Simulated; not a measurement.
# Co2O4H4, LDA: a self-consistent calculation at fixed positions

Program: an electronic-structure code (development build), plane waves with its own PAW datasets. The cell is a known structure type with other elements put in, at an estimated volume. It was generated, and needn't be a real material.

## Input

Lengths are in Å, energies in eV and positions fractional. Keys for the starting density, mixing and convergence are left out.

```yaml
crystal:
  lattice:
    - [3.01291514, 5.2185428, 0.0]
    - [-3.01292509, 0.0, 0.0]
    - [0.0, 0.0, 4.56292441]
  atoms:
    - { symbol: Co, position: [0.0, 0.0, 0.0] }
    - { symbol: Co, position: [0.5, 0.0, 0.0] }
    - { symbol: O, position: [0.333335, 0.33334, 0.2203] }
    - { symbol: O, position: [0.833335, 0.33334, 0.2203] }
    - { symbol: O, position: [0.166665, 0.66666, 0.7797] }
    - { symbol: O, position: [0.666665, 0.66666, 0.7797] }
    - { symbol: H, position: [0.333335, 0.33334, 0.413] }
    - { symbol: H, position: [0.833335, 0.33334, 0.413] }
    - { symbol: H, position: [0.166665, 0.66666, 0.587] }
    - { symbol: H, position: [0.666665, 0.66666, 0.587] }
kpoints:
  mp_grid: { grid: [4, 7, 4], shift: [0.5, 0.5, 0.5] }
magnetization:
  spin_polarized: true
  magnetic_field: 3.13
scf:
  occupations: { method: fermi_dirac, width: 0.1088 }
hamiltonian:
  pseudopotentials: { kind: paw }
  xc: lda
basis:
  ecutwfc: 420
```

## Result

- Free energy: -12405.5705 eV per cell, -1240.5571 eV per atom (its zero depends on the PAW datasets)
- Energy extrapolated to zero smearing: -12405.4298 eV per cell
- Valence electrons: 62
- k-points at the start of the run: 56
- Spin: collinear
- Total spin moment of the cell: about 5.9 μB

Electrons near each atom are the smooth valence density's integral over a sphere (radii in Å: Co 1.39, O 0.95, H 0.66). The spheres may overlap, only waves up to 11 Å⁻¹ are summed, and the values aren't ionic charges. The spin moments are the program's own, from other spheres that don't overlap.

| Atom | Electrons | Spin moment, μB |
|---|---|---|
| Co 1 | 17.07 | 2.44 |
| Co 2 | 17.07 | 2.44 |
| O 3 | 5.97 | 0.06 |
| O 4 | 5.97 | 0.06 |
| O 5 | 5.97 | 0.06 |
| O 6 | 5.97 | 0.06 |
| H 7 | 1.31 | 0.00 |
| H 8 | 1.31 | 0.00 |
| H 9 | 1.31 | 0.00 |
| H 10 | 1.31 | 0.00 |

Long-wave Fourier components of the smooth valence density, as its integral over the cell times exp(-iG·r), in electrons:

| h k l | d, Å | Re | Im |
|---|---|---|---|
| 0 0 1 | 4.563 | 30.7 | 0.00 |
| 2 0 0 | 2.609 | 14.2 | 0.00 |
| 0 1 0 | 2.609 | 14.2 | 0.00 |
| 2 -1 0 | 2.609 | 14.2 | 0.00 |
| 0 0 2 | 2.281 | 8.23 | 0.00 |
| 2 0 1 | 2.265 | 33.3 | 0.00 |
| 2 0 -1 | 2.265 | 7.73 | 0.00 |
| 0 1 1 | 2.265 | 7.73 | 0.00 |
| 0 1 -1 | 2.265 | 33.3 | 0.00 |
| 2 -1 1 | 2.265 | 7.73 | 0.00 |
| 2 -1 -1 | 2.265 | 33.3 | 0.00 |
| 2 0 2 | 1.718 | 22.9 | 0.00 |
| 2 0 -2 | 1.718 | 18.8 | 0.00 |
| 0 1 2 | 1.718 | 18.8 | 0.00 |

This state isn't known to be the ground state.
